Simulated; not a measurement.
# Pt2In2Ge2, r2SCAN: a self-consistent calculation at fixed positions

Program: an electronic-structure code (development build), plane waves with its own PAW datasets. The cell is a known structure type with other elements put in, at an estimated volume. It was generated, and needn't be a real material.

## Input

Lengths are in Å, energies in eV and positions fractional. Keys for the starting density, mixing and convergence are left out.

```yaml
crystal:
  lattice:
    - [4.328599, 0.0, 0.0]
    - [0.0, 4.328599, 0.0]
    - [0.0, 0.0, 6.561466]
  atoms:
    - { symbol: Pt, position: [0.0, 0.0, 0.0] }
    - { symbol: Pt, position: [0.5, 0.5, 0.0] }
    - { symbol: In, position: [0.5, 0.0, 0.727] }
    - { symbol: In, position: [0.0, 0.5, 0.273] }
    - { symbol: Ge, position: [0.5, 0.0, 0.28] }
    - { symbol: Ge, position: [0.0, 0.5, 0.72] }
kpoints:
  mp_grid: { grid: [4, 4, 3], shift: [0.0, 0.0, 0.0] }
magnetization:
  spin_polarized: false
scf:
  occupations: { method: fermi_dirac, width: 0.0301 }
  lower_state_search: "off"
hamiltonian:
  pseudopotentials: { kind: paw }
  xc: r2scan
basis:
  ecutwfc: 500
```

## Result

- Free energy: -44903.7037 eV per cell, -7483.9506 eV per atom (its zero depends on the PAW datasets)
- Energy extrapolated to zero smearing: -44903.6953 eV per cell
- Valence electrons: 90
- k-points at the start of the run: 12
- Spin: not polarised

Electrons near each atom are the smooth valence density's integral over a sphere (radii in Å: Pt 1.40, In 1.40, Ge 1.40). The spheres may overlap, only waves up to 11 Å⁻¹ are summed, and the values aren't ionic charges.

| Atom | Electrons |
|---|---|
| Pt 1 | 16.95 |
| Pt 2 | 16.95 |
| In 3 | 11.45 |
| In 4 | 11.45 |
| Ge 5 | 12.79 |
| Ge 6 | 12.79 |

Long-wave Fourier components of the smooth valence density, as its integral over the cell times exp(-iG·r), in electrons:

| h k l | d, Å | Re | Im |
|---|---|---|---|
| 0 0 1 | 6.561 | 24.2 | 0.00 |
| 0 1 1 | 3.613 | 0.00 | -3.59 |
| 0 1 -1 | 3.613 | 0.00 | 3.59 |
| 1 0 1 | 3.613 | 0.00 | 3.59 |
| 1 0 -1 | 3.613 | 0.00 | -3.59 |
| 0 0 2 | 3.281 | -10.8 | 0.00 |
| 1 1 0 | 3.061 | -12.6 | 0.00 |
| 1 -1 0 | 3.061 | -12.6 | 0.00 |
| 1 1 1 | 2.774 | 25.7 | 0.00 |
| 1 1 -1 | 2.774 | 25.7 | 0.00 |
| 1 -1 1 | 2.774 | 25.7 | 0.00 |
| 1 -1 -1 | 2.774 | 25.7 | 0.00 |
| 0 1 2 | 2.615 | 0.00 | 2.81 |
| 0 1 -2 | 2.615 | 0.00 | -2.81 |

This state isn't known to be the ground state.
